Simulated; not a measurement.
# NaO3, r2SCAN: a self-consistent calculation at fixed positions

Program: an electronic-structure code (development build), plane waves with its own PAW datasets. The cell is strained, with displaced atoms. It was generated, and needn't be a real material.

## Input

Lengths are in Å, energies in eV and positions fractional. Keys for the starting density, mixing and convergence are left out.

```yaml
crystal:
  lattice:
    - [-1.705622, 2.788393, 2.602298]
    - [3.39117, 0.005329, -0.019192]
    - [1.714389, 2.743917, -2.547767]
  atoms:
    - { symbol: Na, position: [0.497085, 0.969343, 0.502508] }
    - { symbol: O, position: [0.027405, 0.984823, 0.039482] }
    - { symbol: O, position: [0.094804, 0.16437, 0.679918] }
    - { symbol: O, position: [0.690723, 0.844466, 0.105175] }
kpoints:
  mp_grid: { grid: [5, 6, 5], shift: [0.5, 0.5, 0.5] }
magnetization:
  spin_polarized: false
scf:
  occupations: { method: fermi_dirac }
  lower_state_search: "off"
hamiltonian:
  pseudopotentials: { kind: paw }
  xc: r2scan
basis:
  ecutwfc: 500
```

## Result

- Free energy: -3188.6200 eV per cell, -797.1550 eV per atom (its zero depends on the PAW datasets)
- Energy extrapolated to zero smearing: -3188.5766 eV per cell
- Valence electrons: 27
- k-points at the start of the run: 75
- Spin: not polarised

Electrons near each atom are the smooth valence density's integral over a sphere (radii in Å: Na 1.40, O 0.95). The spheres may overlap, only waves up to 11 Å⁻¹ are summed, and the values aren't ionic charges.

| Atom | Electrons |
|---|---|
| Na 1 | 8.47 |
| O 2 | 6.03 |
| O 3 | 5.78 |
| O 4 | 5.88 |

Long-wave Fourier components of the smooth valence density, as the integral over the cell of the density times exp(-iG·r), in electrons:

| h k l | d, Å | Re | Im |
|---|---|---|---|
| 1 0 0 | 3.799 | -0.42 | 0.85 |
| 0 0 1 | 3.725 | -1.04 | 0.37 |
| 0 1 1 | 2.895 | 3.93 | 3.07 |
| 1 -1 0 | 2.887 | 3.65 | 5.35 |
| 1 -1 -1 | 2.844 | 10.1 | -1.12 |
| 0 1 0 | 2.814 | 14.8 | 1.50 |
| 1 0 1 | 2.766 | 11.7 | 6.33 |
| 1 0 -1 | 2.565 | 3.08 | 0.49 |
| 2 -1 0 | 1.991 | 7.56 | -2.01 |
| 1 1 1 | 1.986 | 8.54 | 3.34 |
| 0 1 2 | 1.975 | 7.41 | -0.93 |
| 1 -1 1 | 1.959 | 7.89 | 0.20 |
| 2 -1 -1 | 1.937 | -6.66 | -3.52 |
| 1 1 0 | 1.921 | -5.37 | -3.51 |

This state isn't known to be the ground state.
